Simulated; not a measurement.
# Fe2O4Ti2, a composed functional: a self-consistent calculation at fixed positions

Program: an electronic-structure code (development build), plane waves with its own PAW datasets. The cell is a known structure type with other elements put in, at an estimated volume. It was generated, and needn't be a real material.

## Input

Lengths are in Å, energies in eV and positions fractional. Keys for the starting density, mixing and convergence are left out.

```yaml
crystal:
  lattice:
    - [1.4547066, 2.5196234, 0.0]
    - [-1.4547066, 2.5196234, 0.0]
    - [0.0, 0.0, 11.05490056]
  atoms:
    - { symbol: Fe, position: [0.3333, 0.3334, 0.25] }
    - { symbol: Fe, position: [0.6666, 0.6667, 0.75] }
    - { symbol: O, position: [0.3333, 0.3334, 0.0882] }
    - { symbol: O, position: [0.6666, 0.6667, 0.5882] }
    - { symbol: O, position: [0.3333, 0.3334, 0.4118] }
    - { symbol: O, position: [0.6667, 0.6667, 0.9118] }
    - { symbol: Ti, position: [0.0, 0.0, 0.0] }
    - { symbol: Ti, position: [0.0, 0.0, 0.5] }
kpoints:
  mp_grid: { grid: [7, 7, 2], shift: [0.0, 0.0, 0.5] }
magnetization:
  spin_polarized: false
scf:
  occupations: { method: fermi_dirac }
  lower_state_search: "off"
hamiltonian:
  pseudopotentials: { kind: paw }
  xc: { exchange: pbe, correlation: vwn5 }
basis:
  ecutwfc: 420
```

## Result

- Free energy: -16367.6601 eV per cell, -2045.9575 eV per atom (its zero depends on the PAW datasets)
- Energy extrapolated to zero smearing: -16367.5003 eV per cell
- Valence electrons: 80
- k-points at the start of the run: 49
- Spin: not polarised

Electrons near each atom are the smooth valence density's integral over a sphere (radii in Å: Fe 1.40, O 0.95, Ti 1.40). The spheres may overlap, only waves up to 11 Å⁻¹ are summed, and the values aren't ionic charges.

| Atom | Electrons |
|---|---|
| Fe 1 | 16.36 |
| Fe 2 | 16.36 |
| O 3 | 5.96 |
| O 4 | 5.95 |
| O 5 | 5.95 |
| O 6 | 5.96 |
| Ti 7 | 12.36 |
| Ti 8 | 12.36 |

Long-wave Fourier components of the smooth valence density, as its integral over the cell times exp(-iG·r), in electrons:

| h k l | d, Å | Re | Im |
|---|---|---|---|
| 0 0 2 | 5.527 | 1.17 | 0.00 |
| 0 0 4 | 2.764 | 25.6 | 0.00 |
| 0 1 0 | 2.520 | -5.59 | 0.01 |
| 1 0 0 | 2.520 | -5.59 | 0.00 |
| 1 1 0 | 2.520 | -5.58 | 0.00 |
| 0 1 1 | 2.457 | -24.4 | 0.01 |
| 0 1 -1 | 2.457 | 24.4 | -0.01 |
| 1 0 1 | 2.457 | -24.4 | -0.01 |
| 1 0 -1 | 2.457 | 24.4 | 0.01 |
| 1 1 1 | 2.457 | 24.4 | 0.00 |
| 1 1 -1 | 2.457 | -24.4 | 0.00 |
| 0 1 2 | 2.293 | 17.7 | 0.00 |
| 0 1 -2 | 2.293 | 17.7 | 0.00 |
| 1 0 2 | 2.293 | 17.7 | 0.00 |

This state isn't known to be the ground state.
